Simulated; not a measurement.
# PdCl4Bi2, r2SCAN: a self-consistent calculation at fixed positions

Program: an electronic-structure code (development build), plane waves with its own PAW datasets. The cell is a slab in vacuum. It was generated, and needn't be a real material.

## Input

Lengths are in Å, energies in eV and positions fractional. Keys for the starting density, mixing and convergence are left out.

```yaml
crystal:
  lattice:
    - [8.471608, 0.0, 0.0]
    - [2.242892, -8.151179, 0.0]
    - [0.0, 0.0, 18.984736]
  atoms:
    - { symbol: Pd, position: [0.032115, 0.041785, 0.45661801] }
    - { symbol: Cl, position: [0.280938, 0.827361, 0.4560773] }
    - { symbol: Cl, position: [0.933011, 0.89869, 0.53325189] }
    - { symbol: Cl, position: [0.826818, 0.269384, 0.45388739] }
    - { symbol: Cl, position: [0.386544, 0.408174, 0.55227189] }
    - { symbol: Bi, position: [0.066353, 0.576923, 0.44772811] }
    - { symbol: Bi, position: [0.576272, 0.018713, 0.4612232] }
kpoints:
  mp_grid: { grid: [3, 3, 1], shift: [0.5, 0.0, 0.0] }
magnetization:
  spin_polarized: false
scf:
  occupations: { method: fermi_dirac, width: 0.0316 }
  lower_state_search: "off"
hamiltonian:
  pseudopotentials: { kind: paw }
  xc: r2scan
efield:
  axis: 3
  dipole_correction: true
basis:
  ecutwfc: 500
```

## Result

- Free energy: -36139.3206 eV per cell, -5162.7601 eV per atom (its zero depends on the PAW datasets)
- Energy extrapolated to zero smearing: -36139.2945 eV per cell
- Valence electrons: 76
- k-points at the start of the run: 5
- Spin: not polarised

Electrons near each atom are the smooth valence density's integral over a sphere (radii in Å: Pd 1.40, Cl 1.28, Bi 1.40). The spheres may overlap, only waves up to 11 Å⁻¹ are summed, and the values aren't ionic charges.

| Atom | Electrons |
|---|---|
| Pd 1 | 17.38 |
| Cl 2 | 6.15 |
| Cl 3 | 6.21 |
| Cl 4 | 6.22 |
| Cl 5 | 6.02 |
| Bi 6 | 12.46 |
| Bi 7 | 12.47 |

Long-wave Fourier components of the smooth valence density, as its integral over the cell times exp(-iG·r), in electrons:

| h k l | d, Å | Re | Im |
|---|---|---|---|
| 0 0 1 | 18.985 | -71.7 | -13.1 |
| 0 0 2 | 9.492 | 59.9 | 23.9 |
| 1 0 0 | 8.168 | 19.3 | -4.86 |
| 0 1 0 | 8.151 | 19.5 | -0.22 |
| 1 0 1 | 7.503 | -18.6 | -1.88 |
| 1 0 -1 | 7.503 | -17.9 | 10.7 |
| 0 1 1 | 7.490 | -18.4 | -4.82 |
| 0 1 -1 | 7.490 | -19.5 | 5.26 |
| 1 1 0 | 6.731 | 10.9 | 13.7 |
| 1 1 1 | 6.344 | -12.5 | -13.4 |
| 1 1 -1 | 6.344 | -8.37 | -12.3 |
| 0 0 3 | 6.328 | -43.2 | -30.7 |
| 1 0 2 | 6.191 | 16.0 | 8.24 |
| 1 0 -2 | 6.191 | 14.6 | -14.5 |

This state isn't known to be the ground state.
